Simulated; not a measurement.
# Ba2Y2Mn2Te6, PBE: a self-consistent calculation at fixed positions

Program: an electronic-structure code (development build), plane waves with its own PAW datasets. The cell is disordered. It was generated, and needn't be a real material.

## Input

Lengths are in Å, energies in eV and positions fractional. Keys for the starting density, mixing and convergence are left out.

```yaml
crystal:
  lattice:
    - [7.556747, -0.247629, -0.353848]
    - [1.384265, 7.601845, -0.348774]
    - [-1.525515, 0.193469, 7.107009]
  atoms:
    - { symbol: Ba, position: [0.770193, 0.123248, 0.934234] }
    - { symbol: Ba, position: [0.96961, 0.763841, 0.63202] }
    - { symbol: "Y", position: [0.407679, 0.471201, 0.674888] }
    - { symbol: "Y", position: [0.630628, 0.163161, 0.401758] }
    - { symbol: Mn, position: [0.583645, 0.481994, 0.13009] }
    - { symbol: Mn, position: [0.209832, 0.138978, 0.431864] }
    - { symbol: Te, position: [0.29457, 0.77238, 0.160911] }
    - { symbol: Te, position: [0.313771, 0.172914, 0.953047] }
    - { symbol: Te, position: [0.701792, 0.805579, 0.182588] }
    - { symbol: Te, position: [0.502765, 0.853711, 0.600453] }
    - { symbol: Te, position: [0.983145, 0.326779, 0.669816] }
    - { symbol: Te, position: [0.997842, 0.48122, 0.060975] }
kpoints:
  mp_grid: { grid: [3, 3, 3], shift: [0.0, 0.0, 0.5] }
magnetization:
  spin_polarized: false
scf:
  occupations: { method: fermi_dirac }
  lower_state_search: "off"
hamiltonian:
  pseudopotentials: { kind: paw }
  xc: pbe
basis:
  ecutwfc: 420
```

## Result

- Free energy: -69271.7189 eV per cell, -5772.6432 eV per atom (its zero depends on the PAW datasets)
- Energy extrapolated to zero smearing: -69271.3488 eV per cell
- Valence electrons: 168
- k-points at the start of the run: 14
- Spin: not polarised

Electrons near each atom are the smooth valence density's integral over a sphere (radii in Å: Ba 1.40, Y 1.40, Mn 1.40, Te 1.40). The spheres may overlap, only waves up to 11 Å⁻¹ are summed, and the values aren't ionic charges.

| Atom | Electrons |
|---|---|
| Ba 1 | 7.43 |
| Ba 2 | 7.37 |
| Y 3 | 8.73 |
| Y 4 | 8.80 |
| Mn 5 | 14.01 |
| Mn 6 | 13.89 |
| Te 7 | 13.95 |
| Te 8 | 14.01 |
| Te 9 | 14.12 |
| Te 10 | 14.10 |
| Te 11 | 14.12 |
| Te 12 | 13.98 |

Long-wave Fourier components of the smooth valence density, as its integral over the cell times exp(-iG·r), in electrons:

| h k l | d, Å | Re | Im |
|---|---|---|---|
| 0 1 0 | 7.647 | -1.39 | -7.70 |
| 1 0 0 | 7.245 | -13.7 | -6.62 |
| 0 0 1 | 7.028 | 9.07 | -9.51 |
| 1 0 -1 | 5.828 | -5.10 | -8.83 |
| 1 1 0 | 5.669 | -23.7 | -21.8 |
| 0 1 -1 | 5.222 | -37.4 | 3.22 |
| 0 1 1 | 5.128 | -1.30 | 1.69 |
| 1 1 -1 | 4.949 | 3.83 | 11.8 |
| 1 -1 0 | 4.928 | -2.54 | 9.08 |
| 1 0 1 | 4.511 | 7.02 | 16.5 |
| 1 -1 -1 | 4.375 | 9.98 | -4.94 |
| 1 1 1 | 4.019 | -0.47 | -0.57 |
| 0 2 0 | 3.824 | -16.6 | 7.53 |
| 1 -1 1 | 3.764 | -13.1 | -13.3 |

This state isn't known to be the ground state.
